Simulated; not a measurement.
# P2Tl2O8, r2SCAN: a self-consistent calculation at fixed positions

Program: an electronic-structure code (development build), plane waves with its own PAW datasets. The cell is a known structure type with other elements put in, at an estimated volume, with no exact symmetry. It was generated, and needn't be a real material.

## Input

Lengths are in Å, energies in eV and positions fractional. Keys for the starting density, mixing and convergence are left out.

```yaml
crystal:
  lattice:
    - [2.72360782, 4.02584517, 0.00146059]
    - [2.73058111, -4.03054238, -0.01106191]
    - [0.01258437, -0.01105481, -7.11690808]
  atoms:
    - { symbol: P, position: [0.36838, 0.661586, 0.742796] }
    - { symbol: P, position: [0.664915, 0.360818, 0.262707] }
    - { symbol: Tl, position: [0.991367, 0.998541, 0.002753] }
    - { symbol: Tl, position: [0.005936, 0.999245, 0.490707] }
    - { symbol: O, position: [0.736597, 0.765018, 0.748495] }
    - { symbol: O, position: [0.284302, 0.229763, 0.251644] }
    - { symbol: O, position: [0.755129, 0.708325, 0.237969] }
    - { symbol: O, position: [0.211176, 0.295512, 0.750737] }
    - { symbol: O, position: [0.245436, 0.744256, 0.930571] }
    - { symbol: O, position: [0.731062, 0.232528, 0.442992] }
    - { symbol: O, position: [0.739687, 0.232797, 0.060548] }
    - { symbol: O, position: [0.260543, 0.756945, 0.567184] }
kpoints:
  mp_grid: { grid: [4, 4, 3], shift: [0.0, 0.5, 0.5] }
magnetization:
  spin_polarized: false
scf:
  occupations: { method: fermi_dirac }
  lower_state_search: "off"
hamiltonian:
  pseudopotentials: { kind: paw }
  xc: r2scan
basis:
  ecutwfc: 500
```

## Result

- Free energy: -28982.6421 eV per cell, -2415.2202 eV per atom (its zero depends on the PAW datasets)
- Energy extrapolated to zero smearing: -28982.6421 eV per cell
- Valence electrons: 84
- k-points at the start of the run: 24
- Spin: not polarised

Electrons near each atom are the smooth valence density's integral over a sphere (radii in Å: P 1.39, Tl 1.40, O 0.95). The spheres may overlap, only waves up to 11 Å⁻¹ are summed, and the values aren't ionic charges.

| Atom | Electrons |
|---|---|
| P 1 | 8.62 |
| P 2 | 8.25 |
| Tl 3 | 11.39 |
| Tl 4 | 11.33 |
| O 5 | 5.79 |
| O 6 | 5.77 |
| O 7 | 5.86 |
| O 8 | 5.80 |
| O 9 | 5.87 |
| O 10 | 5.94 |
| O 11 | 5.82 |
| O 12 | 5.98 |

Long-wave Fourier components of the smooth valence density, as the integral over the cell of the density times exp(-iG·r), in electrons:

| h k l | d, Å | Re | Im |
|---|---|---|---|
| 0 0 1 | 7.117 | -0.12 | -0.12 |
| 0 1 0 | 4.520 | 14.9 | 0.43 |
| 1 0 0 | 4.513 | 14.0 | 0.59 |
| 1 -1 0 | 4.028 | 14.4 | 0.73 |
| 0 1 1 | 3.824 | -12.1 | -0.67 |
| 1 0 1 | 3.813 | 12.3 | 2.06 |
| 1 0 -1 | 3.809 | -10.5 | 0.05 |
| 0 1 -1 | 3.808 | 11.4 | 1.56 |
| 0 0 2 | 3.558 | 5.92 | 0.02 |
| 1 -1 -1 | 3.510 | 10.5 | 2.11 |
| 1 -1 1 | 3.501 | -9.64 | -0.46 |
| 0 1 2 | 2.802 | 17.2 | -0.32 |
| 1 0 2 | 2.796 | 14.5 | 1.14 |
| 1 0 -2 | 2.793 | 12.7 | -0.13 |

This state isn't known to be the ground state.
